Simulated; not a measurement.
# HfAu, a composed functional: a self-consistent calculation at fixed positions

Program: an electronic-structure code (development build), plane waves with its own PAW datasets. The cell is a known structure type with other elements put in, at an estimated volume. It was generated, and needn't be a real material.

## Input

Lengths are in Å, energies in eV and positions fractional. Keys for the starting density, mixing and convergence are left out.

```yaml
crystal:
  lattice:
    - [3.373371, 0.0, 0.0]
    - [0.0, 3.373371, 0.0]
    - [0.0, 0.0, 3.373371]
  atoms:
    - { symbol: Hf, position: [0.0, 0.0, 0.0] }
    - { symbol: Au, position: [0.5, 0.5, 0.5] }
kpoints:
  mp_grid: { grid: [5, 5, 5], shift: [0.0, 0.0, 0.0] }
magnetization:
  spin_polarized: false
scf:
  occupations: { method: fermi_dirac }
  lower_state_search: "off"
hamiltonian:
  pseudopotentials: { kind: paw }
  xc: { exchange: rpbe, correlation: lyp }
basis:
  ecutwfc: 420
```

## Result

- Free energy: -28871.6447 eV per cell, -14435.8224 eV per atom (its zero depends on the PAW datasets)
- Energy extrapolated to zero smearing: -28871.6031 eV per cell
- Valence electrons: 45
- k-points at the start of the run: 10
- Spin: not polarised

Electrons near each atom are the smooth valence density's integral over a sphere (radii in Å: Hf 1.40, Au 1.40). The spheres may overlap, only waves up to 11 Å⁻¹ are summed, and the values aren't ionic charges.

| Atom | Electrons |
|---|---|
| Hf 1 | 23.94 |
| Au 2 | 18.07 |

Long-wave Fourier components of the smooth valence density, as the integral over the cell of the density times exp(-iG·r), in electrons:

| h k l | d, Å | Re | Im |
|---|---|---|---|
| 0 0 1 | 3.373 | 5.75 | 0.00 |
| 0 1 0 | 3.373 | 5.75 | 0.00 |
| 1 0 0 | 3.373 | 5.75 | 0.00 |
| 0 1 1 | 2.385 | 23.6 | 0.00 |
| 0 1 -1 | 2.385 | 23.6 | 0.00 |
| 1 0 1 | 2.385 | 23.6 | 0.00 |
| 1 0 -1 | 2.385 | 23.6 | 0.00 |
| 1 1 0 | 2.385 | 23.6 | 0.00 |
| 1 -1 0 | 2.385 | 23.6 | 0.00 |
| 1 1 1 | 1.948 | 5.14 | 0.00 |
| 1 1 -1 | 1.948 | 5.14 | 0.00 |
| 1 -1 1 | 1.948 | 5.14 | 0.00 |
| 1 -1 -1 | 1.948 | 5.14 | 0.00 |
| 0 0 2 | 1.687 | 14.7 | 0.00 |

This state isn't known to be the ground state.
